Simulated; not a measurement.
# O2S2La2Cu2, PBEsol: a self-consistent calculation at fixed positions

Program: an electronic-structure code (development build), plane waves with its own PAW datasets. The cell is a known structure type with other elements put in, at an estimated volume. It was generated, and needn't be a real material.

## Input

Lengths are in Å, energies in eV and positions fractional. Keys for the starting density, mixing and convergence are left out.

```yaml
crystal:
  lattice:
    - [4.00787356, 0.0, 0.0]
    - [0.0, 4.00787356, 0.0]
    - [0.0, 0.0, 8.58105284]
  atoms:
    - { symbol: O, position: [0.75, 0.25, 0.0] }
    - { symbol: O, position: [0.25, 0.75, 0.0] }
    - { symbol: S, position: [0.25, 0.25, 0.6678] }
    - { symbol: S, position: [0.75, 0.75, 0.3322] }
    - { symbol: La, position: [0.25, 0.25, 0.14671] }
    - { symbol: La, position: [0.75, 0.75, 0.85329] }
    - { symbol: Cu, position: [0.75, 0.25, 0.5], spin: 1, spin_axis: [-0.86601, -0.01401, 0.49983] }
    - { symbol: Cu, position: [0.25, 0.75, 0.5], spin: 1, spin_axis: [-0.37895, -0.53528, -0.7549] }
kpoints:
  mp_grid: { grid: [5, 5, 2], shift: [0.5, 0.5, 0.0] }
magnetization:
  noncollinear: true
  spin_orbit: false
scf:
  occupations: { method: fermi_dirac }
hamiltonian:
  pseudopotentials: { kind: paw }
  xc: pbesol
basis:
  ecutwfc: 420
```

## Result

- Free energy: -28403.0936 eV per cell, -3550.3867 eV per atom (its zero depends on the PAW datasets)
- Energy extrapolated to zero smearing: -28403.0936 eV per cell
- Valence electrons: 84
- k-points at the start of the run: 12
- Spin: spinor wavefunctions, with every site's spin moment under 0.01 μB

Electrons near each atom are the smooth valence density's integral over a sphere (radii in Å: O 0.95, S 1.32, La 1.40, Cu 1.40). The spheres may overlap, only waves up to 11 Å⁻¹ are summed, and the values aren't ionic charges.

| Atom | Electrons |
|---|---|
| O 1 | 5.70 |
| O 2 | 5.70 |
| S 3 | 5.37 |
| S 4 | 5.37 |
| La 5 | 8.31 |
| La 6 | 8.31 |
| Cu 7 | 18.44 |
| Cu 8 | 18.44 |

Long-wave Fourier components of the smooth valence density, as its integral over the cell times exp(-iG·r), in electrons:

| h k l | d, Å | Re | Im |
|---|---|---|---|
| 0 0 1 | 8.581 | -18.8 | 0.00 |
| 0 0 2 | 4.290 | 36.1 | 0.00 |
| 0 1 1 | 3.631 | -2.47 | 0.00 |
| 0 1 -1 | 3.631 | 2.47 | 0.00 |
| 1 0 1 | 3.631 | -2.47 | 0.00 |
| 1 0 -1 | 3.631 | 2.47 | 0.00 |
| 0 1 2 | 2.929 | -11.8 | 0.00 |
| 0 1 -2 | 2.929 | 11.8 | 0.00 |
| 1 0 2 | 2.929 | -11.8 | 0.00 |
| 1 0 -2 | 2.929 | 11.8 | 0.00 |
| 0 0 3 | 2.860 | -21.8 | 0.00 |
| 1 1 0 | 2.834 | 25.1 | 0.00 |
| 1 -1 0 | 2.834 | -25.1 | 0.00 |
| 1 1 1 | 2.691 | -21.2 | 0.00 |

This state isn't known to be the ground state.
